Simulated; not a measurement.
# Ti2Si2, PBE: a self-consistent calculation at fixed positions

Program: an electronic-structure code (development build), plane waves with its own PAW datasets. The cell is a known structure type with other elements put in, then strained and with its atoms displaced. It was generated, and needn't be a real material.

## Input

Lengths are in Å, energies in eV and positions fractional. Keys for the starting density, mixing and convergence are left out.

```yaml
crystal:
  lattice:
    - [3.314517, 0.004148, -0.001207]
    - [-1.653667, 2.856996, -0.008503]
    - [-0.00211, -0.01838, 5.807506]
  atoms:
    - { symbol: Ti, position: [0.004497, 0.006314, 0.992629] }
    - { symbol: Ti, position: [0.001101, 0.002426, 0.494411] }
    - { symbol: Si, position: [0.344682, 0.654081, 0.240077] }
    - { symbol: Si, position: [0.660804, 0.367736, 0.749242] }
kpoints:
  mp_grid: { grid: [6, 6, 3], shift: [0.5, 0.5, 0.5] }
magnetization:
  spin_polarized: false
scf:
  occupations: { method: fermi_dirac }
  lower_state_search: "off"
hamiltonian:
  pseudopotentials: { kind: paw }
  xc: pbe
basis:
  ecutwfc: 420
```

## Result

- Free energy: -6270.8508 eV per cell, -1567.7127 eV per atom (its zero depends on the PAW datasets)
- Energy extrapolated to zero smearing: -6270.8259 eV per cell
- Valence electrons: 32
- k-points at the start of the run: 54
- Spin: not polarised

Electrons near each atom are the smooth valence density's integral over a sphere (radii in Å: Ti 1.40, Si 1.40). The spheres may overlap, only waves up to 11 Å⁻¹ are summed, and the values aren't ionic charges.

| Atom | Electrons |
|---|---|
| Ti 1 | 11.62 |
| Ti 2 | 11.52 |
| Si 3 | 3.99 |
| Si 4 | 4.02 |

Long-wave Fourier components of the smooth valence density, as the integral over the cell of the density times exp(-iG·r), in electrons:

| h k l | d, Å | Re | Im |
|---|---|---|---|
| 0 0 1 | 5.807 | 0.17 | 0.12 |
| 0 0 2 | 2.904 | 12.0 | 1.01 |
| 1 0 0 | 2.871 | 13.1 | -0.23 |
| 1 -1 0 | 2.865 | 13.6 | 0.10 |
| 0 1 0 | 2.859 | 12.9 | -0.30 |
| 1 0 -1 | 2.577 | 1.10 | -0.27 |
| 1 -1 1 | 2.572 | 1.29 | 0.20 |
| 0 1 -1 | 2.571 | -1.04 | -0.12 |
| 1 0 1 | 2.570 | -1.11 | -0.08 |
| 1 -1 -1 | 2.566 | -1.29 | -0.08 |
| 0 1 1 | 2.559 | 0.97 | -0.12 |
| 1 0 -2 | 2.045 | 9.82 | -0.97 |
| 0 1 -2 | 2.044 | 9.79 | -1.08 |
| 1 -1 2 | 2.042 | 9.79 | 0.91 |

This state isn't known to be the ground state.
